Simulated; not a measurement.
# Nb2S2C, a composed functional: a self-consistent calculation at fixed positions

Program: an electronic-structure code (development build), plane waves with its own PAW datasets. The cell matches entry 1532143 of the Crystallography Open Database, at 1.029 times its volume per atom.

## Input

Lengths are in Å, energies in eV and positions fractional. Keys for the starting density, mixing and convergence are left out.

```yaml
crystal:
  lattice:
    - [1.652518, 2.862237, 0.0]
    - [-1.652518, 2.862237, 0.0]
    - [0.0, -1.908158, 8.568793]
  atoms:
    - { symbol: Nb, position: [0.374, 0.374, 0.122] }
    - { symbol: Nb, position: [0.626, 0.626, 0.878] }
    - { symbol: S, position: [0.23, 0.23, 0.69] }
    - { symbol: S, position: [0.77, 0.77, 0.31] }
    - { symbol: C, position: [0.0, 0.0, 0.0] }
kpoints:
  mp_grid: { grid: [6, 6, 2], shift: [0.0, 0.0, 0.5] }
magnetization:
  spin_polarized: false
scf:
  occupations: { method: cold, width: 0.0699 }
  lower_state_search: "off"
hamiltonian:
  pseudopotentials: { kind: paw }
  xc: { exchange: { pbe: 0.89, b88: 0.11 }, correlation: lyp }
basis:
  ecutwfc: 420
```

## Result

- Free energy: -11165.7220 eV per cell, -2233.1444 eV per atom (its zero depends on the PAW datasets)
- Energy extrapolated to zero smearing: -11165.7212 eV per cell
- Valence electrons: 42
- k-points at the start of the run: 21
- Spin: not polarised

Electrons near each atom are the smooth valence density's integral over a sphere (radii in Å: Nb 1.40, S 1.32, C 1.06). The spheres may overlap, only waves up to 11 Å⁻¹ are summed, and the values aren't ionic charges.

| Atom | Electrons |
|---|---|
| Nb 1 | 11.78 |
| Nb 2 | 11.78 |
| S 3 | 5.42 |
| S 4 | 5.42 |
| C 5 | 4.18 |

Long-wave Fourier components of the smooth valence density, as its integral over the cell times exp(-iG·r), in electrons:

| h k l | d, Å | Re | Im |
|---|---|---|---|
| 0 0 1 | 8.569 | 16.7 | 0.00 |
| 0 0 2 | 4.284 | -1.95 | 0.00 |
| 0 0 3 | 2.856 | -1.87 | 0.00 |
| 0 1 0 | 2.845 | -6.08 | 0.00 |
| 1 0 0 | 2.845 | -6.08 | 0.00 |
| 1 1 -1 | 2.845 | -6.08 | 0.00 |
| 0 1 -1 | 2.794 | -2.42 | 0.00 |
| 1 0 -1 | 2.794 | -2.42 | 0.00 |
| 1 1 0 | 2.794 | -2.42 | 0.00 |
| 0 1 1 | 2.615 | -5.81 | 0.00 |
| 1 0 1 | 2.615 | -5.81 | 0.00 |
| 1 1 -2 | 2.615 | -5.81 | 0.00 |
| 0 1 -2 | 2.501 | 11.4 | 0.00 |
| 1 0 -2 | 2.501 | 11.4 | 0.00 |

This state isn't known to be the ground state.
